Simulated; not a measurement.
# Ir2P2Li2, r2SCAN: a self-consistent calculation at fixed positions

Program: an electronic-structure code (development build), plane waves with its own PAW datasets. The cell is a known structure type with other elements put in, then strained and with its atoms displaced. It was generated, and needn't be a real material.

## Input

Lengths are in Å, energies in eV and positions fractional. Keys for the starting density, mixing and convergence are left out.

```yaml
crystal:
  lattice:
    - [4.190333, -0.059666, 0.024279]
    - [-0.059666, 4.258011, 0.019239]
    - [0.034994, 0.027729, 6.06851]
  atoms:
    - { symbol: Ir, position: [0.00344, 0.996915, 0.983914] }
    - { symbol: Ir, position: [0.497149, 0.556359, 0.012146] }
    - { symbol: P, position: [0.053726, 0.495225, 0.78056] }
    - { symbol: P, position: [0.497433, 0.983809, 0.225201] }
    - { symbol: Li, position: [0.935639, 0.990301, 0.525263] }
    - { symbol: Li, position: [0.483706, 0.471455, 0.467437] }
kpoints:
  mp_grid: { grid: [4, 4, 3], shift: [0.0, 0.5, 0.0] }
magnetization:
  spin_polarized: false
scf:
  occupations: { method: methfessel_paxton, width: 0.078 }
  lower_state_search: "off"
hamiltonian:
  pseudopotentials: { kind: paw }
  xc: r2scan
basis:
  ecutwfc: 500
```

## Result

- Free energy: -25828.0951 eV per cell, -4304.6825 eV per atom (its zero depends on the PAW datasets)
- Energy extrapolated to zero smearing: -25828.0955 eV per cell
- Valence electrons: 50
- k-points at the start of the run: 24
- Spin: not polarised

Electrons near each atom are the smooth valence density's integral over a sphere (radii in Å: Ir 1.40, P 1.39, Li 1.40). The spheres may overlap, only waves up to 11 Å⁻¹ are summed, and the values aren't ionic charges.

| Atom | Electrons |
|---|---|
| Ir 1 | 15.91 |
| Ir 2 | 16.03 |
| P 3 | 4.74 |
| P 4 | 4.79 |
| Li 5 | 2.62 |
| Li 6 | 2.67 |

Long-wave Fourier components of the smooth valence density, as its integral over the cell times exp(-iG·r), in electrons:

| h k l | d, Å | Re | Im |
|---|---|---|---|
| 0 0 1 | 6.068 | 25.9 | 0.22 |
| 0 1 0 | 4.257 | 0.82 | 4.71 |
| 1 0 0 | 4.189 | -0.35 | -0.93 |
| 0 1 1 | 3.500 | 1.02 | 2.60 |
| 0 1 -1 | 3.470 | 0.08 | 6.19 |
| 1 0 1 | 3.466 | 0.72 | 5.95 |
| 1 0 -1 | 3.429 | -0.38 | -8.13 |
| 0 0 2 | 3.034 | 19.5 | 0.77 |
| 1 -1 0 | 3.029 | 19.5 | 4.61 |
| 1 1 0 | 2.944 | 19.1 | -1.60 |
| 1 -1 1 | 2.712 | 13.3 | 2.85 |
| 1 -1 -1 | 2.708 | 13.6 | 2.32 |
| 1 1 1 | 2.664 | 12.7 | -3.91 |
| 1 1 -1 | 2.634 | 14.0 | -4.29 |

This state isn't known to be the ground state.
